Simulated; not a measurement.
# S4GeHgCu2, r2SCAN +U: a self-consistent calculation at fixed positions

Program: an electronic-structure code (development build), plane waves with its own PAW datasets. The cell is strained, with displaced atoms. It was generated, and needn't be a real material.

## Input

Lengths are in Å, energies in eV and positions fractional. Keys for the starting density, mixing and convergence are left out.

```yaml
crystal:
  lattice:
    - [-0.012025, 5.598158, 0.041266]
    - [5.600279, -0.012025, 0.008799]
    - [2.785675, 2.753427, -5.333731]
  atoms:
    - { symbol: S, position: [0.457517, 0.420855, 0.70651] }
    - { symbol: S, position: [0.572084, 0.106126, 0.308809] }
    - { symbol: S, position: [0.864162, 0.87131, 0.736701] }
    - { symbol: S, position: [0.160867, 0.594266, 0.256686] }
    - { symbol: Ge, position: [0.478155, 0.462191, 0.032918] }
    - { symbol: Hg, position: [0.03702, 0.024255, 0.955293] }
    - { symbol: Cu, position: [0.743751, 0.2774, 0.472149] }
    - { symbol: Cu, position: [0.249389, 0.763574, 0.483791] }
kpoints:
  mp_grid: { grid: [4, 4, 4], shift: [0.0, 0.5, 0.0] }
magnetization:
  spin_polarized: true
scf:
  occupations: { method: fermi_dirac }
hamiltonian:
  pseudopotentials: { kind: paw }
  xc: r2scan
  hubbard:
    projectors: all-electron-ortho-atomic
    sites: [{ species: Cu, l: d, u_eff: 5.45 }]
basis:
  ecutwfc: 500
```

## Result

- Free energy: -35017.6785 eV per cell, -4377.2098 eV per atom (its zero depends on the PAW datasets)
- Energy extrapolated to zero smearing: -35017.6783 eV per cell
- Valence electrons: 96
- k-points at the start of the run: 32
- Spin: collinear, with every site's spin moment under 0.01 μB

Electrons near each atom are the smooth valence density's integral over a sphere (radii in Å: S 1.32, Ge 1.40, Hg 1.40, Cu 1.40). The spheres may overlap, only waves up to 11 Å⁻¹ are summed, and the values aren't ionic charges.

| Atom | Electrons |
|---|---|
| S 1 | 5.42 |
| S 2 | 5.49 |
| S 3 | 5.32 |
| S 4 | 5.47 |
| Ge 5 | 13.06 |
| Hg 6 | 18.52 |
| Cu 7 | 18.86 |
| Cu 8 | 18.75 |

Long-wave Fourier components of the smooth valence density, as the integral over the cell of the density times exp(-iG·r), in electrons:

| h k l | d, Å | Re | Im |
|---|---|---|---|
| 0 0 1 | 5.358 | -9.70 | -2.38 |
| 1 0 0 | 4.992 | 0.81 | -5.07 |
| 0 1 0 | 4.970 | 2.42 | -4.24 |
| 0 1 1 | 4.957 | 3.29 | 2.72 |
| 1 0 1 | 4.932 | 4.67 | 1.61 |
| 1 -1 0 | 3.968 | -5.95 | -7.07 |
| 1 1 1 | 3.950 | -6.18 | 0.53 |
| 1 -1 -1 | 3.201 | 51.1 | -13.8 |
| 1 1 0 | 3.199 | 51.9 | 5.88 |
| 1 -1 1 | 3.176 | 52.0 | 19.2 |
| 1 1 2 | 3.161 | 50.9 | -4.12 |
| 1 0 -1 | 3.032 | 5.21 | -9.74 |
| 0 1 -1 | 3.016 | 5.57 | -9.10 |
| 0 1 2 | 3.007 | 4.48 | 7.85 |

This state isn't known to be the ground state.
